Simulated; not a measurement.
# Ni2Na2F6, BLYP +U: a self-consistent calculation at fixed positions

Program: an electronic-structure code (development build), plane waves with its own PAW datasets. The cell matches entry 2300484 of the Crystallography Open Database, at 0.963 times its volume per atom.

## Input

Lengths are in Å, energies in eV and positions fractional. Keys for the starting density, mixing and convergence are left out.

```yaml
crystal:
  lattice:
    - [1.49570262, 4.96365508, 0.0]
    - [1.49570262, -4.96365508, 0.0]
    - [0.0, 0.0, -7.3010669]
  atoms:
    - { symbol: Ni, position: [0.0, 0.0, 0.0], spin: 2.0 }
    - { symbol: Ni, position: [0.0, 0.0, 0.5], spin: 2.0 }
    - { symbol: Na, position: [0.254, 0.746, 0.75] }
    - { symbol: Na, position: [0.746, 0.254, 0.25] }
    - { symbol: F, position: [0.9276, 0.0724, 0.75] }
    - { symbol: F, position: [0.0724, 0.9276, 0.25] }
    - { symbol: F, position: [0.6273, 0.3727, 0.9424] }
    - { symbol: F, position: [0.3727, 0.6273, 0.4424] }
    - { symbol: F, position: [0.3727, 0.6273, 0.0576] }
    - { symbol: F, position: [0.6273, 0.3727, 0.5576] }
kpoints:
  mp_grid: { grid: [6, 6, 3], shift: [0.0, 0.0, 0.0] }
magnetization:
  spin_polarized: true
scf:
  occupations: { method: methfessel_paxton, width: 0.0152 }
  lower_state_search: full
hamiltonian:
  pseudopotentials: { kind: paw }
  xc: blyp
  hubbard:
    projectors: all-electron-ortho-atomic
    sites: [{ species: Ni, l: d, u: 7.51, j: 0.87 }]
basis:
  ecutwfc: 420
```

## Result

- Free energy: -19544.8861 eV per cell, -1954.4886 eV per atom (its zero depends on the PAW datasets)
- Energy extrapolated to zero smearing: -19544.8861 eV per cell
- Valence electrons: 96
- k-points at the start of the run: 56 (the crystal's symmetry wasn't imposed)
- Spin: collinear
- Total spin moment of the cell: about 0.0 μB

Electrons near each atom are the smooth valence density's integral over a sphere (radii in Å: Ni 1.38, Na 1.40, F 0.96). The spheres may overlap, only waves up to 11 Å⁻¹ are summed, and the values aren't ionic charges. The spin moments are the program's own, from other spheres that don't overlap.

| Atom | Electrons | Spin moment, μB |
|---|---|---|
| Ni 1 | 17.73 | -1.75 |
| Ni 2 | 17.73 | 1.75 |
| Na 3 | 8.39 | 0.00 |
| Na 4 | 8.39 | 0.00 |
| F 5 | 6.78 | 0.00 |
| F 6 | 6.78 | 0.00 |
| F 7 | 6.75 | -0.05 |
| F 8 | 6.75 | 0.05 |
| F 9 | 6.75 | -0.05 |
| F 10 | 6.75 | 0.05 |

Long-wave Fourier components of the smooth valence density, as its integral over the cell times exp(-iG·r), in electrons:

| h k l | d, Å | Re | Im |
|---|---|---|---|
| 1 -1 0 | 4.964 | 23.2 | 0.00 |
| 1 -1 1 | 4.105 | -1.78 | 0.00 |
| 1 -1 -1 | 4.105 | 1.78 | 0.00 |
| 0 0 2 | 3.651 | 20.5 | 0.00 |
| 1 -1 2 | 2.941 | 32.5 | 0.00 |
| 1 -1 -2 | 2.941 | 32.5 | 0.00 |
| 0 1 0 | 2.864 | 20.5 | 0.00 |
| 1 0 0 | 2.864 | 20.5 | 0.00 |
| 0 1 1 | 2.666 | -2.90 | 0.00 |
| 0 1 -1 | 2.666 | 2.90 | 0.00 |
| 1 0 1 | 2.666 | 2.90 | 0.00 |
| 1 0 -1 | 2.666 | -2.90 | 0.00 |
| 2 -2 0 | 2.482 | 14.5 | 0.00 |
| 2 -2 1 | 2.350 | -8.24 | 0.00 |

This state isn't known to be the ground state.
